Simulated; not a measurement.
# C3FOs4Y2, r2SCAN +U: a self-consistent calculation at fixed positions

Program: an electronic-structure code (development build), plane waves with its own PAW datasets. The cell is a crystal's, with a point defect. It was generated, and needn't be a real material.

## Input

Lengths are in Å, energies in eV and positions fractional. Keys for the starting density, mixing and convergence are left out.

```yaml
crystal:
  lattice:
    - [-1.79707, 5.492476, 4.387299]
    - [3.598811, 0.004074, -0.003123]
    - [1.805218, 1.824383, -4.375936]
  atoms:
    - { symbol: C, position: [0.178089, 0.375092, 0.443261] }
    - { symbol: C, position: [0.719128, 0.409593, 0.950905] }
    - { symbol: C, position: [0.288207, 0.603737, 0.077815] }
    - { symbol: F, position: [0.798006, 0.625043, 0.555216] }
    - { symbol: Os, position: [0.395119, 0.233861, 0.89104] }
    - { symbol: Os, position: [0.882869, 0.25876, 0.386875] }
    - { symbol: Os, position: [0.114075, 0.748717, 0.616658] }
    - { symbol: Os, position: [0.630888, 0.744099, 0.133377] }
    - { symbol: "Y", position: [0.993336, 0.028094, 0.997338] }
    - { symbol: "Y", position: [0.509108, 0.003357, 0.520532] }
kpoints:
  mp_grid: { grid: [3, 5, 4], shift: [0.5, 0.5, 0.0] }
magnetization:
  spin_polarized: false
scf:
  occupations: { method: fermi_dirac }
  lower_state_search: "off"
hamiltonian:
  pseudopotentials: { kind: paw }
  xc: r2scan
  hubbard:
    projectors: all-electron-ortho-atomic
    sites: [{ species: Os, l: d, u_eff: 3.16 }]
basis:
  ecutwfc: 500
```

## Result

- Free energy: -54850.0961 eV per cell, -5485.0096 eV per atom (its zero depends on the PAW datasets)
- Energy extrapolated to zero smearing: -54850.0155 eV per cell
- Valence electrons: 105
- k-points at the start of the run: 31
- Spin: not polarised

Electrons near each atom are the smooth valence density's integral over a sphere (radii in Å: C 1.06, F 0.96, Os 1.40, Y 1.40). The spheres may overlap, only waves up to 11 Å⁻¹ are summed, and the values aren't ionic charges.

| Atom | Electrons |
|---|---|
| C 1 | 3.94 |
| C 2 | 3.92 |
| C 3 | 3.69 |
| F 4 | 6.91 |
| Os 5 | 15.58 |
| Os 6 | 16.00 |
| Os 7 | 15.80 |
| Os 8 | 15.81 |
| Y 9 | 9.37 |
| Y 10 | 9.30 |

Eigenvalues of the Hubbard occupation matrices (for one spin):

- Os 5 5d: 0.63 0.67 0.68 0.74 0.78
- Os 6 5d: 0.64 0.68 0.69 0.73 0.80
- Os 7 5d: 0.64 0.65 0.71 0.74 0.78
- Os 8 5d: 0.59 0.69 0.71 0.74 0.79

Long-wave Fourier components of the smooth valence density, as its integral over the cell times exp(-iG·r), in electrons:

| h k l | d, Å | Re | Im |
|---|---|---|---|
| 1 0 0 | 6.759 | 2.33 | 5.93 |
| 0 0 1 | 4.556 | -3.50 | 0.44 |
| 1 0 -1 | 4.377 | -32.6 | -2.44 |
| 2 0 0 | 3.379 | 5.48 | 1.01 |
| 1 0 1 | 3.372 | -0.15 | -2.78 |
| 1 -1 -1 | 3.331 | 2.12 | 3.27 |
| 0 1 0 | 3.326 | 1.93 | 1.17 |
| 0 1 1 | 3.179 | 2.16 | -2.12 |
| 1 -1 0 | 3.171 | 0.43 | -3.51 |
| 2 0 -1 | 3.163 | 2.48 | -1.65 |
| 1 1 0 | 2.827 | -4.39 | -2.27 |
| 2 -1 -1 | 2.827 | -1.90 | 1.49 |
| 1 1 1 | 2.568 | -11.7 | 0.44 |
| 2 -1 0 | 2.563 | -11.2 | 4.73 |

This state isn't known to be the ground state.
